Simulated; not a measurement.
# Ag2Si2Ho2, r2SCAN: a self-consistent calculation at fixed positions

Program: an electronic-structure code (development build), plane waves with its own PAW datasets. The cell is a known structure type with other elements put in, then strained and with its atoms displaced. It was generated, and needn't be a real material.

## Input

Lengths are in Å, energies in eV and positions fractional. Keys for the starting density, mixing and convergence are left out.

```yaml
crystal:
  lattice:
    - [4.33809, -0.002815, 0.024418]
    - [-2.171483, 3.757412, -0.043675]
    - [0.043411, -0.064597, 7.932982]
  atoms:
    - { symbol: Ag, position: [0.365596, 0.695901, 0.301721] }
    - { symbol: Ag, position: [0.656484, 0.308447, 0.70969] }
    - { symbol: Si, position: [0.319125, 0.668035, 0.79627] }
    - { symbol: Si, position: [0.610775, 0.27308, 0.250906] }
    - { symbol: Ho, position: [0.019821, 0.996268, 0.011748] }
    - { symbol: Ho, position: [0.017031, 0.022836, 0.501926] }
kpoints:
  mp_grid: { grid: [5, 5, 3], shift: [0.0, 0.0, 0.0] }
magnetization:
  spin_polarized: false
scf:
  occupations: { method: gaussian, width: 0.024 }
  lower_state_search: standard
hamiltonian:
  pseudopotentials: { kind: paw }
  xc: r2scan
basis:
  ecutwfc: 500
```

## Result

- Free energy: -39143.3307 eV per cell, -6523.8884 eV per atom (its zero depends on the PAW datasets)
- Energy extrapolated to zero smearing: -39143.3126 eV per cell
- Valence electrons: 88
- k-points at the start of the run: 38
- Spin: not polarised

Electrons near each atom are the smooth valence density's integral over a sphere (radii in Å: Ag 1.40, Si 1.40, Ho 1.40). The spheres may overlap, only waves up to 11 Å⁻¹ are summed, and the values aren't ionic charges.

| Atom | Electrons |
|---|---|
| Ag 1 | 18.39 |
| Ag 2 | 18.25 |
| Si 3 | 3.29 |
| Si 4 | 3.53 |
| Ho 5 | 18.83 |
| Ho 6 | 18.90 |

Long-wave Fourier components of the smooth valence density, as the integral over the cell of the density times exp(-iG·r), in electrons:

| h k l | d, Å | Re | Im |
|---|---|---|---|
| 0 0 1 | 7.932 | -9.24 | -0.96 |
| 0 0 2 | 3.966 | 3.07 | 0.20 |
| 1 -1 0 | 3.758 | 13.3 | -0.96 |
| 0 1 0 | 3.756 | 19.6 | -1.98 |
| 1 0 0 | 3.755 | 10.8 | -2.86 |
| 1 -1 1 | 3.420 | 23.2 | -5.70 |
| 0 1 -1 | 3.416 | -19.4 | 3.78 |
| 1 0 1 | 3.395 | -14.0 | 0.68 |
| 1 0 -1 | 3.392 | 23.1 | -1.22 |
| 1 -1 -1 | 3.373 | -15.9 | -1.02 |
| 0 1 1 | 3.373 | 24.4 | 0.06 |
| 1 -1 2 | 2.753 | 24.9 | -3.60 |
| 0 1 -2 | 2.750 | 44.8 | 2.19 |
| 1 0 2 | 2.728 | 47.8 | -8.25 |

This state isn't known to be the ground state. Spin polarisation was switched off, and a magnetic state may lie much lower.
